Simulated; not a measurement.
# Bi2O9PbNb2, a composed functional: a self-consistent calculation at fixed positions

Program: an electronic-structure code (development build), plane waves with its own PAW datasets. The cell is strained, with displaced atoms. It was generated, and needn't be a real material.

## Input

Lengths are in Å, energies in eV and positions fractional. Keys for the starting density, mixing and convergence are left out.

```yaml
crystal:
  lattice:
    - [-2.773772, 2.788048, 0.013943]
    - [2.550432, -0.158208, 12.461729]
    - [2.78104, 2.795302, -0.08371]
  atoms:
    - { symbol: Bi, position: [0.230923, 0.408072, 0.835716] }
    - { symbol: Bi, position: [0.813833, 0.597029, 0.222409] }
    - { symbol: O, position: [0.291658, 0.50834, 0.227814] }
    - { symbol: O, position: [0.467917, 0.994673, 0.514036] }
    - { symbol: Pb, position: [0.047342, 0.019741, 0.953183] }
    - { symbol: O, position: [0.078442, 0.184451, 0.366792] }
    - { symbol: O, position: [0.421565, 0.822531, 0.090593] }
    - { symbol: Nb, position: [0.403126, 0.824731, 0.610687] }
    - { symbol: Nb, position: [0.613959, 0.177924, 0.422706] }
    - { symbol: O, position: [0.328058, 0.661411, 0.629836] }
    - { symbol: O, position: [0.631099, 0.348905, 0.296379] }
    - { symbol: O, position: [0.915545, 0.839093, 0.584163] }
    - { symbol: O, position: [0.588604, 0.18297, 0.887404] }
    - { symbol: O, position: [0.716241, 0.497284, 0.74706] }
kpoints:
  mp_grid: { grid: [5, 2, 5], shift: [0.0, 0.5, 0.5] }
magnetization:
  spin_polarized: false
scf:
  occupations: { method: fermi_dirac, width: 0.0142 }
  lower_state_search: "off"
hamiltonian:
  pseudopotentials: { kind: paw }
  xc: { exchange: r2scan, correlation: pbe }
total_charge: -2
basis:
  ecutwfc: 500
```

## Result

- Free energy: -50960.8216 eV per cell, -3640.0587 eV per atom (its zero depends on the PAW datasets)
- Energy extrapolated to zero smearing: -50960.8196 eV per cell
- Valence electrons: 126
- k-points at the start of the run: 25
- Spin: not polarised

Electrons near each atom are the smooth valence density's integral over a sphere (radii in Å: Bi 1.40, O 0.95, Pb 1.40, Nb 1.40). The spheres may overlap, only waves up to 11 Å⁻¹ are summed, and the values aren't ionic charges.

| Atom | Electrons |
|---|---|
| Bi 1 | 12.80 |
| Bi 2 | 12.67 |
| O 3 | 5.81 |
| O 4 | 5.71 |
| Pb 5 | 11.90 |
| O 6 | 5.87 |
| O 7 | 5.84 |
| Nb 8 | 12.05 |
| Nb 9 | 12.20 |
| O 10 | 5.69 |
| O 11 | 5.65 |
| O 12 | 5.84 |
| O 13 | 5.86 |
| O 14 | 5.79 |

Long-wave Fourier components of the smooth valence density, as its integral over the cell times exp(-iG·r), in electrons:

| h k l | d, Å | Re | Im |
|---|---|---|---|
| 0 1 0 | 12.502 | -1.37 | -1.24 |
| 0 2 0 | 6.251 | 6.57 | -1.43 |
| 0 3 0 | 4.167 | -19.0 | -0.45 |
| 0 0 1 | 3.918 | -7.56 | 1.52 |
| 1 0 0 | 3.889 | -12.7 | -3.89 |
| 1 -1 0 | 3.881 | -6.22 | -2.24 |
| 0 1 1 | 3.867 | -11.1 | 1.42 |
| 0 1 -1 | 3.623 | -1.07 | -9.14 |
| 1 1 0 | 3.567 | 5.81 | -1.84 |
| 1 -2 0 | 3.546 | -2.26 | 2.12 |
| 0 2 1 | 3.504 | -0.32 | 4.85 |
| 0 2 -1 | 3.162 | 26.9 | -1.32 |
| 0 4 0 | 3.125 | -6.49 | -0.95 |
| 1 2 0 | 3.102 | 23.9 | -8.48 |

This state isn't known to be the ground state.
